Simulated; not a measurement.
# NaLi5Sn4, PBE: a self-consistent calculation at fixed positions

Program: an electronic-structure code (development build), plane waves with its own PAW datasets. The cell is strained, with displaced atoms. It was generated, and needn't be a real material.

## Input

Lengths are in Å, energies in eV and positions fractional. Keys for the starting density, mixing and convergence are left out.

```yaml
crystal:
  lattice:
    - [4.803262, -0.004371, 0.00907]
    - [-2.405416, 4.123646, -0.010318]
    - [-2.382532, 1.361015, 10.822803]
  atoms:
    - { symbol: Na, position: [0.470218, 0.49481, 0.491409] }
    - { symbol: Li, position: [0.638913, 0.439437, 0.780501] }
    - { symbol: Li, position: [0.973461, 0.057474, 0.795076] }
    - { symbol: Sn, position: [0.761725, 0.261533, 0.283187] }
    - { symbol: Sn, position: [0.67513, 0.382603, 0.017298] }
    - { symbol: Li, position: [0.854981, 0.141786, 0.587332] }
    - { symbol: Sn, position: [0.253392, 0.786498, 0.655104] }
    - { symbol: Li, position: [0.009622, 0.94256, 0.178311] }
    - { symbol: Sn, position: [0.334065, 0.689247, 0.936699] }
    - { symbol: Li, position: [0.082555, 0.889256, 0.441519] }
kpoints:
  mp_grid: { grid: [5, 5, 2], shift: [0.5, 0.5, 0.5] }
magnetization:
  spin_polarized: false
scf:
  occupations: { method: fermi_dirac }
  lower_state_search: "off"
hamiltonian:
  pseudopotentials: { kind: paw }
  xc: pbe
basis:
  ecutwfc: 420
```

## Result

- Free energy: -26607.6113 eV per cell, -2660.7611 eV per atom (its zero depends on the PAW datasets)
- Energy extrapolated to zero smearing: -26607.5579 eV per cell
- Valence electrons: 80
- k-points at the start of the run: 25
- Spin: not polarised

Electrons near each atom are the smooth valence density's integral over a sphere (radii in Å: Na 1.40, Li 1.40, Sn 1.40). The spheres may overlap, only waves up to 11 Å⁻¹ are summed, and the values aren't ionic charges.

| Atom | Electrons |
|---|---|
| Na 1 | 8.34 |
| Li 2 | 2.73 |
| Li 3 | 2.62 |
| Sn 4 | 12.19 |
| Sn 5 | 12.37 |
| Li 6 | 2.76 |
| Sn 7 | 12.37 |
| Li 8 | 2.53 |
| Sn 9 | 12.30 |
| Li 10 | 2.80 |

Long-wave Fourier components of the smooth valence density, as its integral over the cell times exp(-iG·r), in electrons:

| h k l | d, Å | Re | Im |
|---|---|---|---|
| 0 0 1 | 10.829 | 4.04 | 4.63 |
| 0 0 2 | 5.415 | 9.35 | 0.24 |
| 1 -1 -1 | 4.117 | -2.79 | -2.00 |
| 1 0 0 | 4.114 | -10.4 | 1.35 |
| 0 1 0 | 4.090 | -12.1 | 1.10 |
| 1 -1 0 | 4.028 | -16.9 | -4.49 |
| 1 0 -1 | 4.016 | -22.7 | 9.00 |
| 0 1 1 | 3.992 | -25.0 | -0.58 |
| 1 0 1 | 3.696 | 14.8 | 2.52 |
| 1 -1 -2 | 3.691 | 16.4 | -3.63 |
| 0 1 -1 | 3.679 | 11.9 | -1.80 |
| 0 0 3 | 3.610 | 15.0 | 12.1 |
| 1 -1 1 | 3.507 | -10.1 | -3.16 |
| 1 0 -2 | 3.493 | -11.1 | -1.88 |

This state isn't known to be the ground state.
